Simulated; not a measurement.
# O2AlH3, Hartree-Fock: a self-consistent calculation at fixed positions

Program: an electronic-structure code (development build), plane waves with its own PAW datasets. The system is an isolated atom, molecule or cluster in a periodic box.

## Input

Lengths are in Å, energies in eV and positions fractional. Keys for the starting density, mixing and convergence are left out.

```yaml
crystal:
  lattice:
    - [10.359623, 0.0, 0.0]
    - [0.0, 11.328236, 0.0]
    - [0.0, 0.0, 12.122274]
  atoms:
    - { symbol: O, position: [0.406780814, 0.432033741, 0.487181844] }
    - { symbol: O, position: [0.485974013, 0.371999306, 0.418406466] }
    - { symbol: Al, position: [0.5064329, 0.564421093, 0.528766944] }
    - { symbol: H, position: [0.456132545, 0.393014389, 0.347632436] }
    - { symbol: H, position: [0.510530836, 0.590905078, 0.652367564] }
    - { symbol: H, position: [0.593219186, 0.628000694, 0.46301483] }
kpoints:
  mp_grid: { grid: [1, 1, 1], shift: [0, 0, 0] }
magnetization:
  spin_polarized: true
scf:
  occupations: { method: fermi_dirac }
hamiltonian:
  pseudopotentials: { kind: paw }
  xc: hf
total_charge: -1
basis:
  ecutwfc: 420
```

## Result

- Free energy: -1688.6755 eV per cell, -281.4459 eV per atom (its zero depends on the PAW datasets)
- Energy extrapolated to zero smearing: -1688.6755 eV per cell
- Valence electrons: 19
- k-points at the start of the run: 1
- Spin: collinear, with every site's spin moment under 0.01 μB

Electrons near each atom are the smooth valence density's integral over a sphere (radii in Å: O 0.95, Al 1.40, H 0.66). The spheres may overlap, only waves up to 11 Å⁻¹ are summed, and the values aren't ionic charges.

| Atom | Electrons |
|---|---|
| O 1 | 5.94 |
| O 2 | 6.08 |
| Al 3 | 2.60 |
| H 4 | 1.14 |
| H 5 | 0.72 |
| H 6 | 0.78 |

Long-wave Fourier components of the smooth valence density, as its integral over the cell times exp(-iG·r), in electrons:

| h k l | d, Å | Re | Im |
|---|---|---|---|
| 0 0 1 | 12.122 | -15.6 | -3.13 |
| 0 1 0 | 11.328 | -14.0 | -5.06 |
| 1 0 0 | 10.360 | -15.9 | -3.38 |
| 0 1 1 | 8.277 | 9.22 | 6.67 |
| 0 1 -1 | 8.277 | 15.4 | 2.67 |
| 1 0 1 | 7.875 | 13.3 | 5.94 |
| 1 0 -1 | 7.875 | 14.4 | 0.34 |
| 1 1 0 | 7.645 | 9.92 | 7.72 |
| 1 -1 0 | 7.645 | 14.7 | -1.80 |
| 1 1 1 | 6.466 | -5.08 | -8.52 |
| 1 1 -1 | 6.466 | -11.9 | -5.71 |
| 1 -1 1 | 6.466 | -15.5 | -0.78 |
| 1 -1 -1 | 6.466 | -10.5 | 3.70 |
| 0 0 2 | 6.061 | 10.5 | 5.39 |

This state isn't known to be the ground state.
